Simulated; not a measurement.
# SbMgCu2Rh2Sn, r2SCAN: a self-consistent calculation at fixed positions

Program: an electronic-structure code (development build), plane waves with its own PAW datasets. The cell is a stack of two films. It was generated, and needn't be a real material.

## Input

Lengths are in Å, energies in eV and positions fractional. Keys for the starting density, mixing and convergence are left out.

```yaml
crystal:
  lattice:
    - [4.385774, -0.008466, 0.011543]
    - [2.200218, -3.736458, -0.04216]
    - [0.020655, 0.099038, 7.77288]
  atoms:
    - { symbol: Sb, position: [0.324002, 0.039832, 0.093422], spin: 0.0 }
    - { symbol: Mg, position: [0.019185, 0.729121, 0.324986], spin: 0.0 }
    - { symbol: Cu, position: [0.646183, 0.399744, 0.24934], spin: 1.0 }
    - { symbol: Rh, position: [0.947213, 0.581883, 0.657152], spin: 1.0 }
    - { symbol: Rh, position: [0.591051, 0.196844, 0.870329], spin: 1.0 }
    - { symbol: Sn, position: [0.147457, 0.940564, 0.788744], spin: 0.0 }
    - { symbol: Cu, position: [0.534448, 0.289359, 0.528073], spin: 1.0 }
kpoints:
  mp_grid: { grid: [5, 5, 3], shift: [0.5, 0.0, 0.0] }
magnetization:
  spin_polarized: true
scf:
  occupations: { method: gaussian, width: 0.1614 }
hamiltonian:
  pseudopotentials: { kind: paw }
  xc: r2scan
basis:
  ecutwfc: 500
```

## Result

- Free energy: -40554.4613 eV per cell, -5793.4945 eV per atom (its zero depends on the PAW datasets)
- Energy extrapolated to zero smearing: -40554.4361 eV per cell
- Valence electrons: 111
- k-points at the start of the run: 38
- Spin: collinear, with every site's spin moment under 0.01 μB

Electrons near each atom are the smooth valence density's integral over a sphere (radii in Å: Sb 1.40, Mg 1.40, Cu 1.40, Rh 1.40, Sn 1.40). The spheres may overlap, only waves up to 11 Å⁻¹ are summed, and the values aren't ionic charges.

| Atom | Electrons |
|---|---|
| Sb 1 | 13.33 |
| Mg 2 | 9.10 |
| Cu 3 | 18.65 |
| Rh 4 | 16.41 |
| Rh 5 | 16.73 |
| Sn 6 | 12.93 |
| Cu 7 | 18.61 |

Long-wave Fourier components of the smooth valence density, as its integral over the cell times exp(-iG·r), in electrons:

| h k l | d, Å | Re | Im |
|---|---|---|---|
| 0 0 1 | 7.771 | -5.52 | 6.18 |
| 0 0 2 | 3.885 | -16.0 | -3.41 |
| 1 1 0 | 3.788 | 14.2 | 19.2 |
| 1 0 0 | 3.775 | -15.0 | 9.01 |
| 0 1 0 | 3.731 | -5.54 | -21.8 |
| 1 0 1 | 3.419 | 1.11 | 0.50 |
| 1 1 -1 | 3.416 | 8.04 | -7.35 |
| 0 1 -1 | 3.398 | 23.5 | -10.6 |
| 1 1 1 | 3.394 | -11.7 | -27.7 |
| 1 0 -1 | 3.372 | -8.97 | -19.3 |
| 0 1 1 | 3.330 | 20.9 | 8.97 |
| 1 0 2 | 2.731 | -21.5 | -8.09 |
| 0 1 -2 | 2.726 | 8.12 | -20.6 |
| 1 1 -2 | 2.724 | 1.48 | -5.30 |

This state isn't known to be the ground state.
